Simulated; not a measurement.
# TiNaO2, B3LYP: a self-consistent calculation at fixed positions

Program: an electronic-structure code (development build), plane waves with its own PAW datasets. The cell is a known structure type with other elements put in, at an estimated volume. It was generated, and needn't be a real material.

## Input

Lengths are in Å, energies in eV and positions fractional. Keys for the starting density, mixing and convergence are left out.

```yaml
crystal:
  lattice:
    - [1.534255, 2.657406, 0.0]
    - [-1.534255, 2.657406, 0.0]
    - [0.0, -1.7716, 5.588897]
  atoms:
    - { symbol: Ti, position: [0.5, 0.5, 0.5], spin: 1.0 }
    - { symbol: Na, position: [0.0, 0.0, 0.0], spin: 0.0 }
    - { symbol: O, position: [0.235, 0.235, 0.705], spin: 0.0 }
    - { symbol: O, position: [0.765, 0.765, 0.295], spin: 0.0 }
kpoints:
  mp_grid: { grid: [7, 7, 3], shift: [0, 0, 0] }
magnetization:
  spin_polarized: true
scf:
  occupations: { method: fermi_dirac }
hamiltonian:
  pseudopotentials: { kind: paw }
  xc: b3lyp
basis:
  ecutwfc: 420
```

## Result

- Free energy: -5139.1288 eV per cell, -1284.7822 eV per atom (its zero depends on the PAW datasets)
- Energy extrapolated to zero smearing: -5139.1288 eV per cell
- Valence electrons: 33
- k-points at the start of the run: 44
- Spin: collinear
- Total spin moment of the cell: about 1.0 μB

Electrons near each atom are the smooth valence density's integral over a sphere (radii in Å: Ti 1.40, Na 1.40, O 0.95). The spheres may overlap, only waves up to 11 Å⁻¹ are summed, and the values aren't ionic charges. The spin moments are the program's own, from other spheres that don't overlap.

| Atom | Electrons | Spin moment, μB |
|---|---|---|
| Ti 1 | 11.22 | 0.72 |
| Na 2 | 8.43 | 0.00 |
| O 3 | 5.75 | 0.02 |
| O 4 | 5.75 | 0.02 |

Long-wave Fourier components of the smooth valence density, as its integral over the cell times exp(-iG·r), in electrons:

| h k l | d, Å | Re | Im |
|---|---|---|---|
| 0 0 1 | 5.589 | -5.11 | 0.00 |
| 0 0 2 | 2.794 | 5.82 | 0.00 |
| 0 1 0 | 2.625 | 0.54 | 0.00 |
| 1 0 0 | 2.625 | 0.54 | 0.00 |
| 1 1 -1 | 2.625 | 0.54 | 0.00 |
| 0 1 -1 | 2.533 | 4.61 | 0.00 |
| 1 0 -1 | 2.533 | 4.61 | 0.00 |
| 1 1 0 | 2.533 | 4.61 | 0.00 |
| 0 1 1 | 2.244 | 18.0 | 0.00 |
| 1 0 1 | 2.244 | 18.0 | 0.00 |
| 1 1 -2 | 2.244 | 18.0 | 0.00 |
| 0 1 -2 | 2.083 | 3.37 | 0.00 |
| 1 0 -2 | 2.083 | 3.37 | 0.00 |
| 1 1 1 | 2.083 | 3.37 | 0.00 |

This state isn't known to be the ground state. A hybrid can settle in a wrong state on a partly filled d or f shell, so these values are doubtful.
